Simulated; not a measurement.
# PHo, PBE: a self-consistent calculation at fixed positions

Program: an electronic-structure code (development build), plane waves with its own PAW datasets. The cell is a crystal's, with a point defect. It was generated, and needn't be a real material.

## Input

Lengths are in Å, energies in eV and positions fractional. Keys for the starting density, mixing and convergence are left out.

```yaml
crystal:
  lattice:
    - [-0.046382, 2.834087, 2.848929]
    - [2.887176, -0.024632, 2.827179]
    - [2.866826, 2.791987, -0.004282]
  atoms:
    - { symbol: P, position: [0.002925, 0.986308, 0.019187] }
    - { symbol: Ho, position: [0.50686, 0.478522, 0.512093] }
kpoints:
  mp_grid: { grid: [5, 5, 6], shift: [0.0, 0.0, 0.0] }
magnetization:
  spin_polarized: false
scf:
  occupations: { method: fermi_dirac, width: 0.0348 }
  lower_state_search: "off"
hamiltonian:
  pseudopotentials: { kind: paw }
  xc: pbe
basis:
  ecutwfc: 420
```

## Result

- Free energy: -12074.9976 eV per cell, -6037.4988 eV per atom (its zero depends on the PAW datasets)
- Energy extrapolated to zero smearing: -12074.9228 eV per cell
- Valence electrons: 26
- k-points at the start of the run: 76
- Spin: not polarised

Electrons near each atom are the smooth valence density's integral over a sphere (radii in Å: P 1.39, Ho 1.40). The spheres may overlap, only waves up to 11 Å⁻¹ are summed, and the values aren't ionic charges.

| Atom | Electrons |
|---|---|
| P 1 | 4.52 |
| Ho 2 | 18.91 |

Long-wave Fourier components of the smooth valence density, as its integral over the cell times exp(-iG·r), in electrons:

| h k l | d, Å | Re | Im |
|---|---|---|---|
| 1 0 0 | 3.338 | -12.2 | 0.58 |
| 0 1 0 | 3.305 | -12.1 | -1.75 |
| 0 0 1 | 3.274 | -12.1 | 0.82 |
| 1 1 1 | 3.268 | -12.1 | -0.35 |
| 0 1 1 | 2.900 | 14.9 | 0.72 |
| 1 1 0 | 2.840 | 14.6 | 1.30 |
| 1 0 1 | 2.825 | 14.4 | -1.76 |
| 1 -1 0 | 2.047 | 9.85 | -1.75 |
| 1 0 -1 | 2.038 | 9.93 | 0.35 |
| 1 2 1 | 2.020 | 9.71 | 1.44 |
| 2 1 1 | 2.009 | 9.72 | -0.28 |
| 1 1 2 | 2.000 | 9.66 | -0.61 |
| 0 1 -1 | 1.997 | 9.43 | 2.02 |
| 1 -1 -1 | 1.758 | -7.90 | 0.81 |

This state isn't known to be the ground state.
